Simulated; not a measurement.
# I2H2O2, r2SCAN: a self-consistent calculation at fixed positions

Program: an electronic-structure code (development build), plane waves with its own PAW datasets. The cell is a known structure type with other elements put in, at an estimated volume, with no exact symmetry. It was generated, and needn't be a real material.

## Input

Lengths are in Å, energies in eV and positions fractional. Keys for the starting density, mixing and convergence are left out.

```yaml
crystal:
  lattice:
    - [3.6046254, 0.0089277, 0.03046824]
    - [0.0089277, 3.58695578, -0.038635]
    - [0.06991557, -0.08865545, 8.25708106]
  atoms:
    - { symbol: I, position: [0.212097, 0.206374, 0.63554] }
    - { symbol: I, position: [0.757192, 0.725123, 0.33373] }
    - { symbol: H, position: [0.259718, 0.287132, 0.237278] }
    - { symbol: H, position: [0.796109, 0.735236, 0.782907] }
    - { symbol: O, position: [0.792333, 0.267787, 0.973087] }
    - { symbol: O, position: [0.283295, 0.733027, 0.007696] }
kpoints:
  mp_grid: { grid: [5, 5, 2], shift: [0.5, 0.5, 0.5] }
magnetization:
  spin_polarized: false
scf:
  occupations: { method: fermi_dirac }
  lower_state_search: "off"
hamiltonian:
  pseudopotentials: { kind: paw }
  xc: r2scan
basis:
  ecutwfc: 500
```

## Result

- Free energy: -16208.9313 eV per cell, -2701.4886 eV per atom (its zero depends on the PAW datasets)
- Energy extrapolated to zero smearing: -16208.8074 eV per cell
- Valence electrons: 48
- k-points at the start of the run: 25
- Spin: not polarised

Electrons near each atom are the smooth valence density's integral over a sphere (radii in Å: I 1.40, H 0.66, O 0.95). The spheres may overlap, only waves up to 11 Å⁻¹ are summed, and the values aren't ionic charges.

| Atom | Electrons |
|---|---|
| I 1 | 14.89 |
| I 2 | 14.87 |
| H 3 | 0.38 |
| H 4 | 0.34 |
| O 5 | 5.11 |
| O 6 | 5.11 |

Long-wave Fourier components of the smooth valence density, as its integral over the cell times exp(-iG·r), in electrons:

| h k l | d, Å | Re | Im |
|---|---|---|---|
| 0 0 1 | 8.255 | -6.33 | -1.07 |
| 0 0 2 | 4.127 | 0.76 | -0.19 |
| 1 0 0 | 3.604 | 3.66 | 0.18 |
| 0 1 0 | 3.586 | 0.08 | 0.25 |
| 1 0 1 | 3.324 | 13.6 | 3.39 |
| 0 1 -1 | 3.316 | -19.1 | -2.10 |
| 1 0 -1 | 3.283 | -16.9 | -0.52 |
| 0 1 1 | 3.264 | 14.8 | 5.30 |
| 0 0 3 | 2.752 | 24.0 | 6.53 |
| 1 0 2 | 2.738 | -19.2 | -4.91 |
| 0 1 -2 | 2.736 | 15.0 | 0.77 |
| 1 0 -2 | 2.692 | 18.1 | -2.17 |
| 0 1 2 | 2.679 | -15.2 | -6.82 |
| 1 1 0 | 2.549 | -9.52 | -6.70 |

This state isn't known to be the ground state.
